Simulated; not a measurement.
# GdLiAl, r2SCAN: a self-consistent calculation at fixed positions

Program: an electronic-structure code (development build), plane waves with its own PAW datasets. The cell is a known structure type with other elements put in, then strained and with its atoms displaced. It was generated, and needn't be a real material.

## Input

Lengths are in Å, energies in eV and positions fractional. Keys for the starting density, mixing and convergence are left out.

```yaml
crystal:
  lattice:
    - [-0.00653, 3.213267, 3.22314]
    - [3.216017, -0.014879, 3.231489]
    - [3.212993, 3.218592, -0.011855]
  atoms:
    - { symbol: Gd, position: [0.463313, 0.511117, 0.508287] }
    - { symbol: Li, position: [0.759758, 0.745309, 0.741444] }
    - { symbol: Al, position: [0.22619, 0.268435, 0.260538] }
kpoints:
  mp_grid: { grid: [5, 5, 5], shift: [0.5, 0.0, 0.0] }
magnetization:
  spin_polarized: false
scf:
  occupations: { method: fermi_dirac }
  lower_state_search: standard
hamiltonian:
  pseudopotentials: { kind: paw }
  xc: r2scan
basis:
  ecutwfc: 500
```

## Result

- Free energy: -10081.7779 eV per cell, -3360.5926 eV per atom (its zero depends on the PAW datasets)
- Energy extrapolated to zero smearing: -10081.7104 eV per cell
- Valence electrons: 24
- k-points at the start of the run: 63
- Spin: not polarised

Electrons near each atom are the smooth valence density's integral over a sphere (radii in Å: Gd 1.40, Li 1.40, Al 1.40). The spheres may overlap, only waves up to 11 Å⁻¹ are summed, and the values aren't ionic charges.

| Atom | Electrons |
|---|---|
| Gd 1 | 16.07 |
| Li 2 | 2.74 |
| Al 3 | 2.16 |

Long-wave Fourier components of the smooth valence density, as its integral over the cell times exp(-iG·r), in electrons:

| h k l | d, Å | Re | Im |
|---|---|---|---|
| 0 1 0 | 3.734 | -12.5 | 1.83 |
| 0 0 1 | 3.729 | -12.4 | 1.61 |
| 1 0 0 | 3.721 | -11.6 | -1.82 |
| 1 1 1 | 3.711 | -12.0 | -2.30 |
| 1 1 0 | 3.233 | 8.51 | 1.82 |
| 1 0 1 | 3.223 | 8.46 | 1.94 |
| 0 1 1 | 3.218 | 8.56 | -1.41 |
| 0 1 -1 | 2.290 | 9.58 | -0.18 |
| 1 0 -1 | 2.282 | 9.21 | 2.05 |
| 1 -1 0 | 2.281 | 9.17 | 2.22 |
| 1 2 1 | 2.280 | 9.50 | 0.40 |
| 2 1 1 | 2.276 | 9.03 | 2.60 |
| 1 1 2 | 2.274 | 9.46 | 0.58 |
| 1 1 -1 | 1.952 | -6.10 | 0.26 |

This state isn't known to be the ground state.
